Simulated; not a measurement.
# PdCoF6, r2SCAN: a self-consistent calculation at fixed positions

Program: an electronic-structure code (development build), plane waves with its own PAW datasets. The cell is a known structure type with other elements put in, then strained and with its atoms displaced. It was generated, and needn't be a real material.

## Input

Lengths are in Å, energies in eV and positions fractional. Keys for the starting density, mixing and convergence are left out.

```yaml
crystal:
  lattice:
    - [4.906668, 0.082063, 0.004835]
    - [-2.382266, 4.209894, -0.046317]
    - [-0.042928, -2.880616, 4.563476]
  atoms:
    - { symbol: Pd, position: [0.946173, 0.992525, 0.98212] }
    - { symbol: Co, position: [0.526144, 0.987846, 0.482391] }
    - { symbol: F, position: [0.228175, 0.866056, 0.748676] }
    - { symbol: F, position: [0.887613, 0.135162, 0.745883] }
    - { symbol: F, position: [0.701452, 0.529472, 0.771539] }
    - { symbol: F, position: [0.844906, 0.162086, 0.305977] }
    - { symbol: F, position: [0.083193, 0.866858, 0.273176] }
    - { symbol: F, position: [0.346315, 0.454721, 0.25228] }
kpoints:
  mp_grid: { grid: [5, 5, 4], shift: [0.0, 0.0, 0.0] }
magnetization:
  spin_polarized: true
scf:
  occupations: { method: fermi_dirac }
hamiltonian:
  pseudopotentials: { kind: paw }
  xc: r2scan
basis:
  ecutwfc: 500
```

## Result

- Free energy: -16968.6691 eV per cell, -2121.0836 eV per atom (its zero depends on the PAW datasets)
- Energy extrapolated to zero smearing: -16968.6615 eV per cell
- Valence electrons: 77
- k-points at the start of the run: 51
- Spin: collinear
- Total spin moment of the cell: about 3.0 μB

Electrons near each atom are the smooth valence density's integral over a sphere (radii in Å: Pd 1.40, Co 1.39, F 0.96). The spheres may overlap, only waves up to 11 Å⁻¹ are summed, and the values aren't ionic charges. The spin moments are the program's own, from other spheres that don't overlap.

| Atom | Electrons | Spin moment, μB |
|---|---|---|
| Pd 1 | 19.18 | -0.03 |
| Co 2 | 16.75 | 2.56 |
| F 3 | 6.71 | 0.02 |
| F 4 | 6.85 | 0.05 |
| F 5 | 6.97 | 0.01 |
| F 6 | 6.88 | 0.05 |
| F 7 | 6.68 | 0.04 |
| F 8 | 6.78 | 0.06 |

Long-wave Fourier components of the smooth valence density, as its integral over the cell times exp(-iG·r), in electrons:

| h k l | d, Å | Re | Im |
|---|---|---|---|
| 0 0 1 | 4.534 | -2.63 | 0.36 |
| 1 0 0 | 4.099 | 8.08 | 7.37 |
| 0 1 -1 | 4.079 | 0.35 | -0.03 |
| 1 -1 0 | 3.988 | 2.01 | 6.54 |
| 1 0 -1 | 3.655 | 29.9 | 0.09 |
| 1 -1 1 | 3.585 | 32.6 | -3.19 |
| 0 1 0 | 3.570 | 29.2 | 0.42 |
| 0 1 -2 | 2.682 | 18.0 | -4.34 |
| 1 0 1 | 2.659 | 13.1 | 2.37 |
| 1 -1 -1 | 2.624 | 15.8 | 0.07 |
| 1 1 -1 | 2.489 | 3.71 | 0.83 |
| 2 -1 0 | 2.452 | 8.20 | 2.32 |
| 1 -2 1 | 2.418 | 9.53 | 2.15 |
| 1 0 -2 | 2.309 | -4.12 | 3.29 |

This state isn't known to be the ground state.
